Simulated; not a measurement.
# WFe3, a composed functional: a self-consistent calculation at fixed positions

Program: an electronic-structure code (development build), plane waves with its own PAW datasets. The cell is a known structure type with other elements put in, at an estimated volume. It was generated, and needn't be a real material.

## Input

Lengths are in Å, energies in eV and positions fractional. Keys for the starting density, mixing and convergence are left out.

```yaml
crystal:
  lattice:
    - [3.645108, 0.0, 0.0]
    - [0.0, 3.645108, 0.0]
    - [0.0, 0.0, 3.645108]
  atoms:
    - { symbol: W, position: [0.0, 0.0, 0.0] }
    - { symbol: Fe, position: [0.0, 0.5, 0.5] }
    - { symbol: Fe, position: [0.5, 0.0, 0.5] }
    - { symbol: Fe, position: [0.5, 0.5, 0.0] }
kpoints:
  mp_grid: { grid: [5, 5, 5], shift: [0.5, 0.5, 0.5] }
magnetization:
  spin_polarized: false
scf:
  occupations: { method: fermi_dirac }
  lower_state_search: "off"
hamiltonian:
  pseudopotentials: { kind: paw }
  xc: { exchange: { b88: 0.24, slater: 0.76 }, correlation: vwn5 }
basis:
  ecutwfc: 420
```

## Result

- Free energy: -23550.7938 eV per cell, -5887.6985 eV per atom (its zero depends on the PAW datasets)
- Energy extrapolated to zero smearing: -23550.6987 eV per cell
- Valence electrons: 62
- k-points at the start of the run: 10
- Spin: not polarised

Electrons near each atom are the smooth valence density's integral over a sphere (radii in Å: W 1.40, Fe 1.40). The spheres may overlap, only waves up to 11 Å⁻¹ are summed, and the values aren't ionic charges.

| Atom | Electrons |
|---|---|
| W 1 | 12.74 |
| Fe 2 | 16.22 |
| Fe 3 | 16.22 |
| Fe 4 | 16.22 |

Long-wave Fourier components of the smooth valence density, as its integral over the cell times exp(-iG·r), in electrons:

| h k l | d, Å | Re | Im |
|---|---|---|---|
| 0 0 1 | 3.645 | -3.78 | 0.00 |
| 0 1 0 | 3.645 | -3.78 | 0.00 |
| 1 0 0 | 3.645 | -3.78 | 0.00 |
| 0 1 1 | 2.578 | -4.39 | 0.00 |
| 0 1 -1 | 2.578 | -4.39 | 0.00 |
| 1 0 1 | 2.578 | -4.39 | 0.00 |
| 1 0 -1 | 2.578 | -4.39 | 0.00 |
| 1 1 0 | 2.578 | -4.39 | 0.00 |
| 1 -1 0 | 2.578 | -4.39 | 0.00 |
| 1 1 1 | 2.104 | 30.6 | 0.00 |
| 1 1 -1 | 2.104 | 30.6 | 0.00 |
| 1 -1 1 | 2.104 | 30.6 | 0.00 |
| 1 -1 -1 | 2.104 | 30.6 | 0.00 |
| 0 0 2 | 1.823 | 25.8 | 0.00 |

This state isn't known to be the ground state.
